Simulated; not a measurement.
# Cl8Pa2, r2SCAN: a self-consistent calculation at fixed positions

Program: an electronic-structure code (development build), plane waves with its own PAW datasets. The cell is a known structure type with other elements put in, at an estimated volume. It was generated, and needn't be a real material.

## Input

Lengths are in Å, energies in eV and positions fractional. Keys for the starting density, mixing and convergence are left out.

```yaml
crystal:
  lattice:
    - [-4.229305, 4.229305, 3.813756]
    - [4.229305, -4.229305, 3.813756]
    - [4.229305, 4.229305, -3.813756]
  atoms:
    - { symbol: Cl, position: [0.361, 0.804, 0.557] }
    - { symbol: Cl, position: [0.804, 0.747, 0.443] }
    - { symbol: Cl, position: [0.747, 0.804, 0.943] }
    - { symbol: Cl, position: [0.804, 0.361, 0.057] }
    - { symbol: Cl, position: [0.639, 0.196, 0.443] }
    - { symbol: Cl, position: [0.196, 0.639, 0.943] }
    - { symbol: Cl, position: [0.253, 0.196, 0.057] }
    - { symbol: Cl, position: [0.196, 0.253, 0.557] }
    - { symbol: Pa, position: [0.125, 0.875, 0.25] }
    - { symbol: Pa, position: [0.875, 0.125, 0.75] }
kpoints:
  mp_grid: { grid: [3, 3, 3], shift: [0.5, 0.5, 0.5] }
magnetization:
  spin_polarized: false
scf:
  occupations: { method: fermi_dirac }
  lower_state_search: "off"
hamiltonian:
  pseudopotentials: { kind: paw }
  xc: r2scan
basis:
  ecutwfc: 500
```

## Result

- Free energy: -36004.8387 eV per cell, -3600.4839 eV per atom (its zero depends on the PAW datasets)
- Energy extrapolated to zero smearing: -36004.6020 eV per cell
- Valence electrons: 82
- k-points at the start of the run: 6
- Spin: not polarised

Electrons near each atom are the smooth valence density's integral over a sphere (radii in Å: Cl 1.28, Pa 1.40). The spheres may overlap, only waves up to 11 Å⁻¹ are summed, and the values aren't ionic charges.

| Atom | Electrons |
|---|---|
| Cl 1 | 6.27 |
| Cl 2 | 6.27 |
| Cl 3 | 6.27 |
| Cl 4 | 6.27 |
| Cl 5 | 6.27 |
| Cl 6 | 6.27 |
| Cl 7 | 6.27 |
| Cl 8 | 6.27 |
| Pa 9 | 9.58 |
| Pa 10 | 9.58 |

Long-wave Fourier components of the smooth valence density, as its integral over the cell times exp(-iG·r), in electrons:

| h k l | d, Å | Re | Im |
|---|---|---|---|
| 0 1 0 | 5.665 | 13.0 | 0.00 |
| 0 1 -1 | 5.665 | -13.0 | 0.00 |
| 1 0 0 | 5.665 | 13.0 | 0.00 |
| 1 0 -1 | 5.665 | 13.0 | 0.00 |
| 1 -1 1 | 4.229 | -19.2 | 0.00 |
| 1 -1 -1 | 4.229 | 19.2 | 0.00 |
| 0 1 1 | 3.389 | -1.54 | 0.00 |
| 0 1 -2 | 3.389 | 1.54 | 0.00 |
| 1 0 1 | 3.389 | 1.54 | 0.00 |
| 1 0 -2 | 3.389 | 1.54 | 0.00 |
| 1 -2 0 | 3.389 | 1.54 | 0.00 |
| 1 -2 1 | 3.389 | 1.54 | 0.00 |
| 2 -1 0 | 3.389 | 1.54 | 0.00 |
| 2 -1 -1 | 3.389 | -1.54 | 0.00 |

This state isn't known to be the ground state.
